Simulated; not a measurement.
# O6Sr2YRu, PBE: a self-consistent calculation at fixed positions

Program: an electronic-structure code (development build), plane waves with its own PAW datasets. The cell is a known structure type with other elements put in, then strained and with its atoms displaced. It was generated, and needn't be a real material.

## Input

Lengths are in Å, energies in eV and positions fractional. Keys for the starting density, mixing and convergence are left out.

```yaml
crystal:
  lattice:
    - [0.017131, 4.213355, 4.200329]
    - [4.163274, 0.035307, 4.182153]
    - [4.160326, 4.192231, 0.038255]
  atoms:
    - { symbol: O, position: [0.727563, 0.258059, 0.254098] }
    - { symbol: O, position: [0.2753, 0.740921, 0.242433] }
    - { symbol: O, position: [0.257206, 0.722256, 0.76413] }
    - { symbol: O, position: [0.745642, 0.264719, 0.731085] }
    - { symbol: O, position: [0.270363, 0.250729, 0.762597] }
    - { symbol: O, position: [0.739081, 0.722375, 0.255021] }
    - { symbol: Sr, position: [0.231094, 0.246731, 0.24654] }
    - { symbol: Sr, position: [0.722041, 0.749462, 0.769079] }
    - { symbol: "Y", position: [0.995917, 0.000139, 0.9882] }
    - { symbol: Ru, position: [0.501895, 0.502403, 0.494755] }
kpoints:
  mp_grid: { grid: [4, 4, 4], shift: [0.5, 0.5, 0.0] }
magnetization:
  spin_polarized: false
scf:
  occupations: { method: fermi_dirac }
  lower_state_search: "off"
hamiltonian:
  pseudopotentials: { kind: paw }
  xc: pbe
basis:
  ecutwfc: 420
```

## Result

- Free energy: -20229.0507 eV per cell, -2022.9051 eV per atom (its zero depends on the PAW datasets)
- Energy extrapolated to zero smearing: -20228.9309 eV per cell
- Valence electrons: 83
- k-points at the start of the run: 32
- Spin: not polarised

Electrons near each atom are the smooth valence density's integral over a sphere (radii in Å: O 0.95, Sr 1.40, Y 1.40, Ru 1.40). The spheres may overlap, only waves up to 11 Å⁻¹ are summed, and the values aren't ionic charges.

| Atom | Electrons |
|---|---|
| O 1 | 5.65 |
| O 2 | 5.64 |
| O 3 | 5.67 |
| O 4 | 5.67 |
| O 5 | 5.65 |
| O 6 | 5.68 |
| Sr 7 | 7.95 |
| Sr 8 | 7.96 |
| Y 9 | 9.38 |
| Ru 10 | 15.60 |

Long-wave Fourier components of the smooth valence density, as the integral over the cell of the density times exp(-iG·r), in electrons:

| h k l | d, Å | Re | Im |
|---|---|---|---|
| 1 1 1 | 4.850 | -8.29 | 0.60 |
| 1 0 0 | 4.823 | -8.29 | 0.31 |
| 0 1 0 | 4.796 | -7.67 | 0.01 |
| 0 0 1 | 4.791 | -3.55 | 0.08 |
| 1 0 1 | 4.185 | 16.8 | -1.47 |
| 1 1 0 | 4.172 | 17.2 | -2.45 |
| 0 1 1 | 4.153 | 16.8 | 2.15 |
| 2 1 1 | 2.975 | 14.8 | 4.71 |
| 1 1 2 | 2.953 | 14.2 | 0.64 |
| 1 2 1 | 2.950 | 15.0 | -0.38 |
| 1 -1 0 | 2.943 | 14.7 | 0.94 |
| 1 0 -1 | 2.936 | 14.2 | -1.40 |
| 0 1 -1 | 2.935 | 14.5 | 0.41 |
| 2 1 2 | 2.534 | -3.13 | 1.06 |

This state isn't known to be the ground state.
